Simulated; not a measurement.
# Cs2B, a composed functional: a self-consistent calculation at fixed positions

Program: an electronic-structure code (development build), plane waves with its own PAW datasets. The cell is a known structure type with other elements put in, at an estimated volume. It was generated, and needn't be a real material.

## Input

Lengths are in Å, energies in eV and positions fractional. Keys for the starting density, mixing and convergence are left out.

```yaml
crystal:
  lattice:
    - [0.0, 3.742344, 3.742344]
    - [3.742344, 0.0, 3.742344]
    - [3.742344, 3.742344, 0.0]
  atoms:
    - { symbol: Cs, position: [0.25, 0.25, 0.25] }
    - { symbol: Cs, position: [0.75, 0.75, 0.75] }
    - { symbol: B, position: [0.0, 0.0, 0.0] }
kpoints:
  mp_grid: { grid: [3, 3, 3], shift: [0, 0, 0] }
magnetization:
  spin_polarized: false
scf:
  occupations: { method: fermi_dirac, width: 0.0144 }
hamiltonian:
  pseudopotentials: { kind: paw }
  xc:
    exchange: hjs_pbesol
    correlation: pbesol
    exx: { coeff: 0.311, omega: 0.19 }
basis:
  ecutwfc: 420
```

## Result

The hybrid ran on the mesh above. Its free energy and density were then corrected to a 4×4×4 mesh, by adding the change that a PBEsol run showed between the two meshes.

- Free energy: -11389.7470 eV per cell, -3796.5823 eV per atom (its zero depends on the PAW datasets)
- Valence electrons: 21
- k-points at the start of the run: 4
- Spin: not polarised

Electrons near each atom are the smooth valence density's integral over a sphere (radii in Å: Cs 1.40, B 1.15). The spheres may overlap, only waves up to 11 Å⁻¹ are summed, and the values aren't ionic charges.

| Atom | Electrons |
|---|---|
| Cs 1 | 6.72 |
| Cs 2 | 6.72 |
| B 3 | 2.15 |

Long-wave Fourier components of the smooth valence density, as its integral over the cell times exp(-iG·r), in electrons:

| h k l | d, Å | Re | Im |
|---|---|---|---|
| 0 0 1 | 4.321 | 2.15 | 0.00 |
| 0 1 0 | 4.321 | 2.15 | 0.00 |
| 1 0 0 | 4.321 | 2.15 | 0.00 |
| 1 1 1 | 4.321 | 2.15 | 0.00 |
| 0 1 1 | 3.742 | -6.75 | 0.00 |
| 1 0 1 | 3.742 | -6.75 | 0.00 |
| 1 1 0 | 3.742 | -6.75 | 0.00 |
| 0 1 -1 | 2.646 | 5.28 | 0.00 |
| 1 0 -1 | 2.646 | 5.28 | 0.00 |
| 1 1 2 | 2.646 | 5.28 | 0.00 |
| 1 2 1 | 2.646 | 5.28 | 0.00 |
| 1 -1 0 | 2.646 | 5.28 | 0.00 |
| 2 1 1 | 2.646 | 5.28 | 0.00 |
| 0 1 2 | 2.257 | 0.56 | 0.00 |

This state isn't known to be the ground state.
